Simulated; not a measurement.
# Sr2Co2O6, r2SCAN +U: a self-consistent calculation at fixed positions

Program: an electronic-structure code (development build), plane waves with its own PAW datasets. The cell matches entry 1551939 of the Crystallography Open Database, at 0.990 times its volume per atom.

## Input

Lengths are in Å, energies in eV and positions fractional. Keys for the starting density, mixing and convergence are left out.

```yaml
crystal:
  lattice:
    - [3.81607065, 0.0, 3.81607065]
    - [0.0, 3.81607065, 0.0]
    - [3.81607065, 0.0, -3.81607065]
  atoms:
    - { symbol: Sr, position: [0.0, 0.0, 0.0] }
    - { symbol: Sr, position: [0.5, 0.0, 0.5] }
    - { symbol: Co, position: [0.0, 0.5, 0.5], spin: 3.0 }
    - { symbol: Co, position: [0.5, 0.5, 0.0], spin: 3.0 }
    - { symbol: O, position: [0.25, 0.5, 0.25] }
    - { symbol: O, position: [0.75, 0.5, 0.75] }
    - { symbol: O, position: [0.25, 0.5, 0.75] }
    - { symbol: O, position: [0.75, 0.5, 0.25] }
    - { symbol: O, position: [0.0, 0.0, 0.5] }
    - { symbol: O, position: [0.5, 0.0, 0.0] }
kpoints:
  mp_grid: { grid: [4, 5, 4], shift: [0.0, 0.0, 0.0] }
magnetization:
  spin_polarized: true
scf:
  occupations: { method: tetrahedron }
hamiltonian:
  pseudopotentials: { kind: paw }
  xc: r2scan
  hubbard:
    projectors: all-electron-ortho-atomic
    sites: [{ species: Co, l: d, u_eff: 3.34 }]
basis:
  ecutwfc: 500
```

## Result

- Free energy: -20784.7454 eV per cell, -2078.4745 eV per atom (its zero depends on the PAW datasets)
- Valence electrons: 90
- k-points at the start of the run: 42 (the crystal's symmetry wasn't imposed)
- Spin: collinear
- Total spin moment of the cell: about 6.0 μB

Electrons near each atom are the smooth valence density's integral over a sphere (radii in Å: Sr 1.40, Co 1.39, O 0.95). The spheres may overlap, only waves up to 11 Å⁻¹ are summed, and the values aren't ionic charges. The spin moments are the program's own, from other spheres that don't overlap.

| Atom | Electrons | Spin moment, μB |
|---|---|---|
| Sr 1 | 8.10 | 0.01 |
| Sr 2 | 8.10 | 0.01 |
| Co 3 | 17.57 | 2.60 |
| Co 4 | 17.57 | 2.60 |
| O 5 | 5.71 | 0.07 |
| O 6 | 5.71 | 0.07 |
| O 7 | 5.71 | 0.07 |
| O 8 | 5.71 | 0.07 |
| O 9 | 5.71 | 0.08 |
| O 10 | 5.71 | 0.08 |

Long-wave Fourier components of the smooth valence density, as its integral over the cell times exp(-iG·r), in electrons:

| h k l | d, Å | Re | Im |
|---|---|---|---|
| 1 0 -1 | 3.816 | -25.4 | 0.00 |
| 0 1 0 | 3.816 | -25.4 | 0.00 |
| 1 0 1 | 3.816 | -25.4 | 0.00 |
| 0 1 1 | 3.116 | 0.04 | 0.00 |
| 0 1 -1 | 3.116 | -0.04 | 0.00 |
| 0 0 2 | 2.698 | 22.8 | 0.00 |
| 1 1 1 | 2.698 | 22.9 | 0.00 |
| 1 1 -1 | 2.698 | 22.9 | 0.00 |
| 1 -1 1 | 2.698 | 22.8 | 0.00 |
| 1 -1 -1 | 2.698 | 22.8 | 0.00 |
| 2 0 0 | 2.698 | 22.9 | 0.00 |
| 1 0 -2 | 2.413 | -0.05 | 0.00 |
| 1 0 2 | 2.413 | 0.05 | 0.00 |
| 2 0 1 | 2.413 | -0.05 | 0.00 |

This state isn't known to be the ground state.
